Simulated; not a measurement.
# Co2Ba3Br2O5, PBE +U: a self-consistent calculation at fixed positions

Program: an electronic-structure code (development build), plane waves with its own PAW datasets. The cell is a known structure type with other elements put in, then strained and with its atoms displaced. It was generated, and needn't be a real material.

## Input

Lengths are in Å, energies in eV and positions fractional. Keys for the starting density, mixing and convergence are left out.

```yaml
crystal:
  lattice:
    - [0.063738, 4.241328, 0.004234]
    - [4.087264, 0.063738, 0.000236]
    - [2.074813, 2.140186, -12.08572]
  atoms:
    - { symbol: Co, position: [0.611283, 0.56809, 0.83375] }
    - { symbol: Co, position: [0.402643, 0.408876, 0.173654] }
    - { symbol: Ba, position: [0.989549, 0.020648, 0.999922] }
    - { symbol: Ba, position: [0.225523, 0.231268, 0.679656] }
    - { symbol: Ba, position: [0.815214, 0.868896, 0.32035] }
    - { symbol: Br, position: [0.733326, 0.804226, 0.568864] }
    - { symbol: Br, position: [0.309719, 0.317408, 0.436106] }
    - { symbol: O, position: [0.489541, 0.495458, 0.002068] }
    - { symbol: O, position: [0.657039, 0.074608, 0.81318] }
    - { symbol: O, position: [0.045218, 0.569068, 0.810444] }
    - { symbol: O, position: [0.370518, 0.85536, 0.190645] }
    - { symbol: O, position: [0.918928, 0.443395, 0.165768] }
kpoints:
  mp_grid: { grid: [4, 5, 2], shift: [0.0, 0.0, 0.0] }
magnetization:
  spin_polarized: false
scf:
  occupations: { method: fermi_dirac }
  lower_state_search: "off"
hamiltonian:
  pseudopotentials: { kind: paw }
  xc: pbe
  hubbard: { projectors: atomic, sites: [{ species: Co, l: d, u_eff: 1.06 }] }
basis:
  ecutwfc: 420
```

## Result

- Free energy: -36509.0701 eV per cell, -3042.4225 eV per atom (its zero depends on the PAW datasets)
- Energy extrapolated to zero smearing: -36508.8563 eV per cell
- Valence electrons: 108
- k-points at the start of the run: 22
- Spin: not polarised

Electrons near each atom are the smooth valence density's integral over a sphere (radii in Å: Co 1.39, Ba 1.40, Br 1.40, O 0.95). The spheres may overlap, only waves up to 11 Å⁻¹ are summed, and the values aren't ionic charges.

| Atom | Electrons |
|---|---|
| Co 1 | 16.79 |
| Co 2 | 16.61 |
| Ba 3 | 7.36 |
| Ba 4 | 7.53 |
| Ba 5 | 7.45 |
| Br 6 | 6.22 |
| Br 7 | 6.21 |
| O 8 | 5.52 |
| O 9 | 5.56 |
| O 10 | 5.63 |
| O 11 | 5.58 |
| O 12 | 5.54 |

Eigenvalues of the Hubbard occupation matrices (for one spin):

- Co 1 3d: 0.51 0.64 0.89 0.92 0.94
- Co 2 3d: 0.52 0.65 0.88 0.92 0.92

Long-wave Fourier components of the smooth valence density, as its integral over the cell times exp(-iG·r), in electrons:

| h k l | d, Å | Re | Im |
|---|---|---|---|
| 0 0 1 | 12.088 | 20.7 | 0.09 |
| 0 0 2 | 6.044 | -20.3 | -0.51 |
| 1 0 0 | 4.178 | -18.1 | 2.57 |
| 1 0 1 | 4.175 | -21.3 | 3.49 |
| 0 0 3 | 4.029 | -29.3 | -0.02 |
| 0 1 0 | 4.029 | -22.3 | -1.74 |
| 0 1 1 | 4.029 | -18.8 | -1.15 |
| 1 0 -1 | 3.755 | 4.89 | 0.15 |
| 1 0 2 | 3.749 | -10.7 | 0.14 |
| 0 1 -1 | 3.644 | -9.70 | 0.15 |
| 0 1 2 | 3.644 | -0.68 | 0.12 |
| 1 0 -2 | 3.191 | 23.0 | -0.32 |
| 1 0 3 | 3.185 | 14.6 | -5.43 |
| 0 1 -2 | 3.121 | 18.6 | -1.15 |

This state isn't known to be the ground state.
